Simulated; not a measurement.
# Pb5S5, BLYP: a self-consistent calculation at fixed positions

Program: an electronic-structure code (development build), plane waves with its own PAW datasets. The cell is a slab in vacuum. It was generated, and needn't be a real material.

## Input

Lengths are in Å, energies in eV and positions fractional. Keys for the starting density, mixing and convergence are left out.

```yaml
crystal:
  lattice:
    - [4.162777, 0.0, 0.0]
    - [1.822593, -3.533834, 0.0]
    - [0.0, 0.0, 31.83410739]
  atoms:
    - { symbol: Pb, position: [0.253555, 0.254265, 0.32506705] }
    - { symbol: Pb, position: [0.60143, 0.589217, 0.42364694] }
    - { symbol: Pb, position: [0.989924, 0.883162, 0.53026849] }
    - { symbol: Pb, position: [0.314498, 0.277211, 0.6297552] }
    - { symbol: Pb, position: [0.668973, 0.572074, 0.73299079] }
    - { symbol: S, position: [0.585036, 0.615617, 0.26700922] }
    - { symbol: S, position: [0.940019, 0.891475, 0.37135161] }
    - { symbol: S, position: [0.284327, 0.259674, 0.47644999] }
    - { symbol: S, position: [0.59642, 0.558051, 0.57519194] }
    - { symbol: S, position: [0.943668, 0.928773, 0.68260825] }
kpoints:
  mp_grid: { grid: [5, 5, 1], shift: [0.5, 0.5, 0.0] }
magnetization:
  spin_polarized: false
scf:
  occupations: { method: fermi_dirac }
  lower_state_search: "off"
hamiltonian:
  pseudopotentials: { kind: paw }
  xc: blyp
efield:
  axis: 3
  dipole_correction: true
basis:
  ecutwfc: 420
```

## Result

- Free energy: -64208.2648 eV per cell, -6420.8265 eV per atom (its zero depends on the PAW datasets)
- Energy extrapolated to zero smearing: -64208.1554 eV per cell
- Valence electrons: 100
- k-points at the start of the run: 13
- Spin: not polarised

Electrons near each atom are the smooth valence density's integral over a sphere (radii in Å: Pb 1.40, S 1.32). The spheres may overlap, only waves up to 11 Å⁻¹ are summed, and the values aren't ionic charges.

| Atom | Electrons |
|---|---|
| Pb 1 | 11.91 |
| Pb 2 | 11.94 |
| Pb 3 | 11.99 |
| Pb 4 | 11.97 |
| Pb 5 | 11.91 |
| S 6 | 4.98 |
| S 7 | 5.37 |
| S 8 | 5.33 |
| S 9 | 5.40 |
| S 10 | 5.31 |

Long-wave Fourier components of the smooth valence density, as its integral over the cell times exp(-iG·r), in electrons:

| h k l | d, Å | Re | Im |
|---|---|---|---|
| 0 0 1 | 31.834 | -61.6 | 4.78 |
| 0 0 2 | 15.917 | -2.52 | 0.24 |
| 0 0 3 | 10.611 | 19.8 | -4.77 |
| 0 0 4 | 7.958 | 1.62 | -1.50 |
| 0 0 5 | 6.367 | -9.38 | 7.77 |
| 0 0 6 | 5.306 | -3.20 | -1.77 |
| 0 0 7 | 4.548 | 6.52 | -5.73 |
| 0 0 8 | 3.979 | 1.91 | -2.30 |
| 1 0 0 | 3.700 | -6.39 | -0.61 |
| 1 0 1 | 3.675 | -6.57 | 4.24 |
| 1 0 -1 | 3.675 | 7.79 | 2.93 |
| 1 0 2 | 3.604 | 5.18 | -5.48 |
| 1 0 -2 | 3.604 | 8.34 | -0.35 |
| 0 0 9 | 3.537 | -0.94 | 19.4 |

This state isn't known to be the ground state.
